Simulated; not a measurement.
# Mg2Te4, PBE: a self-consistent calculation at fixed positions

Program: an electronic-structure code (development build), plane waves with its own PAW datasets. The cell is a known structure type with other elements put in, then strained and with its atoms displaced. It was generated, and needn't be a real material.

## Input

Lengths are in Å, energies in eV and positions fractional. Keys for the starting density, mixing and convergence are left out.

```yaml
crystal:
  lattice:
    - [3.883631, -0.010476, 0.001786]
    - [-0.014534, 5.369495, -0.000568]
    - [0.002905, -0.000666, 6.291774]
  atoms:
    - { symbol: Mg, position: [0.020597, 0.98543, 0.991087] }
    - { symbol: Mg, position: [0.505053, 0.513519, 0.512498] }
    - { symbol: Te, position: [0.016418, 0.217056, 0.350429] }
    - { symbol: Te, position: [0.519182, 0.3078, 0.84331] }
    - { symbol: Te, position: [0.989931, 0.773725, 0.635275] }
    - { symbol: Te, position: [0.523296, 0.746356, 0.123646] }
kpoints:
  mp_grid: { grid: [5, 4, 3], shift: [0.0, 0.5, 0.5] }
magnetization:
  spin_polarized: false
scf:
  occupations: { method: fermi_dirac }
  lower_state_search: "off"
hamiltonian:
  pseudopotentials: { kind: paw }
  xc: pbe
basis:
  ecutwfc: 420
```

## Result

- Free energy: -31765.9254 eV per cell, -5294.3209 eV per atom (its zero depends on the PAW datasets)
- Energy extrapolated to zero smearing: -31765.8989 eV per cell
- Valence electrons: 84
- k-points at the start of the run: 30
- Spin: not polarised

Electrons near each atom are the smooth valence density's integral over a sphere (radii in Å: Mg 1.40, Te 1.40). The spheres may overlap, only waves up to 11 Å⁻¹ are summed, and the values aren't ionic charges.

| Atom | Electrons |
|---|---|
| Mg 1 | 9.69 |
| Mg 2 | 9.73 |
| Te 3 | 14.24 |
| Te 4 | 14.29 |
| Te 5 | 14.35 |
| Te 6 | 14.32 |

Long-wave Fourier components of the smooth valence density, as its integral over the cell times exp(-iG·r), in electrons:

| h k l | d, Å | Re | Im |
|---|---|---|---|
| 0 0 1 | 6.292 | 0.24 | 2.26 |
| 0 1 0 | 5.369 | -0.32 | 2.54 |
| 0 1 -1 | 4.085 | 11.7 | 5.57 |
| 0 1 1 | 4.084 | 10.3 | -2.63 |
| 1 0 0 | 3.884 | 0.06 | 1.80 |
| 1 0 1 | 3.306 | -11.9 | -1.35 |
| 1 0 -1 | 3.303 | -9.36 | 2.81 |
| 1 -1 0 | 3.155 | 23.5 | -1.33 |
| 0 0 2 | 3.146 | 6.53 | -1.54 |
| 1 1 0 | 3.139 | 19.7 | -2.12 |
| 1 -1 1 | 2.821 | 25.9 | 1.22 |
| 1 -1 -1 | 2.819 | -27.4 | -0.54 |
| 1 1 1 | 2.809 | -25.8 | 2.95 |
| 1 1 -1 | 2.808 | 26.8 | -6.95 |

This state isn't known to be the ground state.
